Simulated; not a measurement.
# Ir3ScB, r2SCAN with spin-orbit coupling: a self-consistent calculation at fixed positions

Program: an electronic-structure code (development build), plane waves with its own PAW datasets. The cell is strained, with displaced atoms. It was generated, and needn't be a real material.

## Input

Lengths are in Å, energies in eV and positions fractional. Keys for the starting density, mixing and convergence are left out.

```yaml
crystal:
  lattice:
    - [3.930593, 0.001543, 0.049034]
    - [0.001543, 4.029548, 0.020151]
    - [0.049034, 0.020151, 3.998506]
  atoms:
    - { symbol: Ir, position: [0.999728, 0.518263, 0.580556] }
    - { symbol: Ir, position: [0.499261, 0.017335, 0.511951] }
    - { symbol: Ir, position: [0.542155, 0.513778, 0.000663] }
    - { symbol: Sc, position: [0.027677, 0.004009, 0.960741] }
    - { symbol: B, position: [0.510131, 0.502799, 0.543979] }
kpoints:
  mp_grid: { grid: [5, 5, 5], shift: [0.0, 0.0, 0.5] }
magnetization:
  noncollinear: true
  spin_orbit: true
scf:
  occupations: { method: fermi_dirac, width: 0.0289 }
hamiltonian:
  pseudopotentials: { kind: paw_fr }
  xc: r2scan
basis:
  ecutwfc: 500
```

## Result

- Free energy: -38069.1808 eV per cell, -7613.8362 eV per atom (its zero depends on the PAW datasets)
- Energy extrapolated to zero smearing: -38069.1768 eV per cell
- Valence electrons: 65
- k-points at the start of the run: 63
- Spin: spinor wavefunctions, with every site's spin moment under 0.01 μB

Electrons near each atom are the smooth valence density's integral over a sphere (radii in Å: Ir 1.40, Sc 1.40, B 1.15). The spheres may overlap, only waves up to 11 Å⁻¹ are summed, and the values aren't ionic charges.

| Atom | Electrons |
|---|---|
| Ir 1 | 16.77 |
| Ir 2 | 16.52 |
| Ir 3 | 16.69 |
| Sc 4 | 10.07 |
| B 5 | 4.58 |

Long-wave Fourier components of the smooth valence density, as its integral over the cell times exp(-iG·r), in electrons:

| h k l | d, Å | Re | Im |
|---|---|---|---|
| 0 1 0 | 4.029 | -6.53 | 0.99 |
| 0 0 1 | 3.997 | -5.10 | 9.44 |
| 1 0 0 | 3.930 | -6.12 | 1.97 |
| 0 1 1 | 2.852 | -3.94 | -1.95 |
| 1 0 1 | 2.838 | -0.74 | 6.44 |
| 0 1 -1 | 2.824 | -3.07 | 3.42 |
| 1 1 0 | 2.814 | -2.72 | -2.48 |
| 1 -1 0 | 2.812 | -2.22 | -4.80 |
| 1 0 -1 | 2.768 | -1.21 | -3.52 |
| 1 1 1 | 2.328 | 24.1 | -7.50 |
| 1 -1 1 | 2.312 | 25.1 | -2.95 |
| 1 -1 -1 | 2.289 | 23.4 | 2.20 |
| 1 1 -1 | 2.275 | 23.6 | -2.16 |
| 0 2 0 | 2.015 | 21.5 | -3.76 |

This state isn't known to be the ground state.
